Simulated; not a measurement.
# Rh6Ta2, r2SCAN: a self-consistent calculation at fixed positions

Program: an electronic-structure code (development build), plane waves with its own PAW datasets. The cell is strained, with displaced atoms. It was generated, and needn't be a real material.

## Input

Lengths are in Å, energies in eV and positions fractional. Keys for the starting density, mixing and convergence are left out.

```yaml
crystal:
  lattice:
    - [7.800398, -0.002126, -0.024795]
    - [-0.001063, 3.939018, -0.045294]
    - [-0.012398, -0.045294, 3.956674]
  atoms:
    - { symbol: Rh, position: [0.002561, 0.50162, 0.495565] }
    - { symbol: Rh, position: [0.500296, 0.490198, 0.493065] }
    - { symbol: Rh, position: [0.251535, 0.997768, 0.503988] }
    - { symbol: Rh, position: [0.745581, 0.001478, 0.503239] }
    - { symbol: Rh, position: [0.251818, 0.491522, 0.001931] }
    - { symbol: Rh, position: [0.744136, 0.507975, 0.993268] }
    - { symbol: Ta, position: [0.000338, 0.007356, 0.99428] }
    - { symbol: Ta, position: [0.501874, 0.987043, 0.007345] }
kpoints:
  mp_grid: { grid: [3, 5, 5], shift: [0.5, 0.5, 0.5] }
magnetization:
  spin_polarized: false
scf:
  occupations: { method: cold, width: 0.1216 }
  lower_state_search: "off"
hamiltonian:
  pseudopotentials: { kind: paw }
  xc: r2scan
basis:
  ecutwfc: 500
```

## Result

- Free energy: -58385.0582 eV per cell, -7298.1323 eV per atom (its zero depends on the PAW datasets)
- Energy extrapolated to zero smearing: -58385.0579 eV per cell
- Valence electrons: 128
- k-points at the start of the run: 38
- Spin: not polarised

Electrons near each atom are the smooth valence density's integral over a sphere (radii in Å: Rh 1.40, Ta 1.40). The spheres may overlap, only waves up to 11 Å⁻¹ are summed, and the values aren't ionic charges.

| Atom | Electrons |
|---|---|
| Rh 1 | 16.39 |
| Rh 2 | 16.44 |
| Rh 3 | 16.42 |
| Rh 4 | 16.42 |
| Rh 5 | 16.42 |
| Rh 6 | 16.43 |
| Ta 7 | 11.09 |
| Ta 8 | 11.17 |

Long-wave Fourier components of the smooth valence density, as its integral over the cell times exp(-iG·r), in electrons:

| h k l | d, Å | Re | Im |
|---|---|---|---|
| 1 0 0 | 7.800 | -1.36 | -0.13 |
| 0 0 1 | 3.956 | -8.85 | -0.04 |
| 0 1 0 | 3.938 | -8.82 | -0.34 |
| 2 0 0 | 3.900 | -8.79 | -1.82 |
| 1 0 -1 | 3.537 | 0.45 | -0.58 |
| 1 0 1 | 3.519 | -0.74 | 1.03 |
| 1 -1 0 | 3.517 | 1.09 | 0.38 |
| 1 1 0 | 3.515 | -0.86 | 0.11 |
| 0 1 -1 | 2.824 | -8.28 | -0.17 |
| 2 0 -1 | 2.786 | -8.21 | 1.58 |
| 2 -1 0 | 2.772 | -8.29 | 0.66 |
| 2 1 0 | 2.770 | -8.18 | 0.01 |
| 2 0 1 | 2.769 | -8.15 | -1.50 |
| 0 1 1 | 2.760 | -8.25 | 1.45 |

This state isn't known to be the ground state.
